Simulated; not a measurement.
# GaNd3, PBE: a self-consistent calculation at fixed positions

Program: an electronic-structure code (development build), plane waves with its own PAW datasets. The cell is a slab in vacuum. It was generated, and needn't be a real material.

## Input

Lengths are in Å, energies in eV and positions fractional. Keys for the starting density, mixing and convergence are left out.

```yaml
crystal:
  lattice:
    - [5.489024, 0.0, 0.0]
    - [0.148665, 5.46598, 0.0]
    - [0.0, 0.0, 19.83492806]
  atoms:
    - { symbol: Ga, position: [0.932944, 0.017371, 0.44211122] }
    - { symbol: Nd, position: [0.563793, 0.518538, 0.42853697] }
    - { symbol: Nd, position: [0.0001, 0.490552, 0.55901982] }
    - { symbol: Nd, position: [0.512021, 0.997471, 0.57146303] }
kpoints:
  mp_grid: { grid: [4, 4, 1], shift: [0.5, 0.0, 0.0] }
magnetization:
  spin_polarized: false
scf:
  occupations: { method: fermi_dirac, width: 0.0697 }
  lower_state_search: "off"
hamiltonian:
  pseudopotentials: { kind: paw }
  xc: pbe
efield:
  axis: 3
  dipole_correction: true
basis:
  ecutwfc: 420
```

## Result

- Free energy: -25767.0346 eV per cell, -6441.7586 eV per atom (its zero depends on the PAW datasets)
- Energy extrapolated to zero smearing: -25766.3909 eV per cell
- Valence electrons: 55
- k-points at the start of the run: 8
- Spin: not polarised

Electrons near each atom are the smooth valence density's integral over a sphere (radii in Å: Ga 1.40, Nd 1.40). The spheres may overlap, only waves up to 11 Å⁻¹ are summed, and the values aren't ionic charges.

| Atom | Electrons |
|---|---|
| Ga 1 | 11.67 |
| Nd 2 | 11.43 |
| Nd 3 | 11.46 |
| Nd 4 | 11.44 |

Long-wave Fourier components of the smooth valence density, as its integral over the cell times exp(-iG·r), in electrons:

| h k l | d, Å | Re | Im |
|---|---|---|---|
| 0 0 1 | 19.835 | -49.5 | 0.37 |
| 0 0 2 | 9.918 | 35.0 | -0.35 |
| 0 0 3 | 6.612 | -16.2 | -0.16 |
| 1 0 0 | 5.487 | 0.82 | 9.72 |
| 0 1 0 | 5.466 | 0.90 | -0.50 |
| 1 0 1 | 5.288 | 1.65 | -9.21 |
| 1 0 -1 | 5.288 | -4.50 | -8.42 |
| 0 1 1 | 5.270 | -0.68 | 1.57 |
| 0 1 -1 | 5.270 | -1.13 | -0.56 |
| 0 0 4 | 4.959 | -1.98 | 0.91 |
| 1 0 2 | 4.801 | -2.54 | 7.17 |
| 1 0 -2 | 4.801 | 8.35 | 5.56 |
| 0 1 2 | 4.787 | 0.52 | -1.76 |
| 0 1 -2 | 4.787 | 1.23 | 0.74 |

This state isn't known to be the ground state.
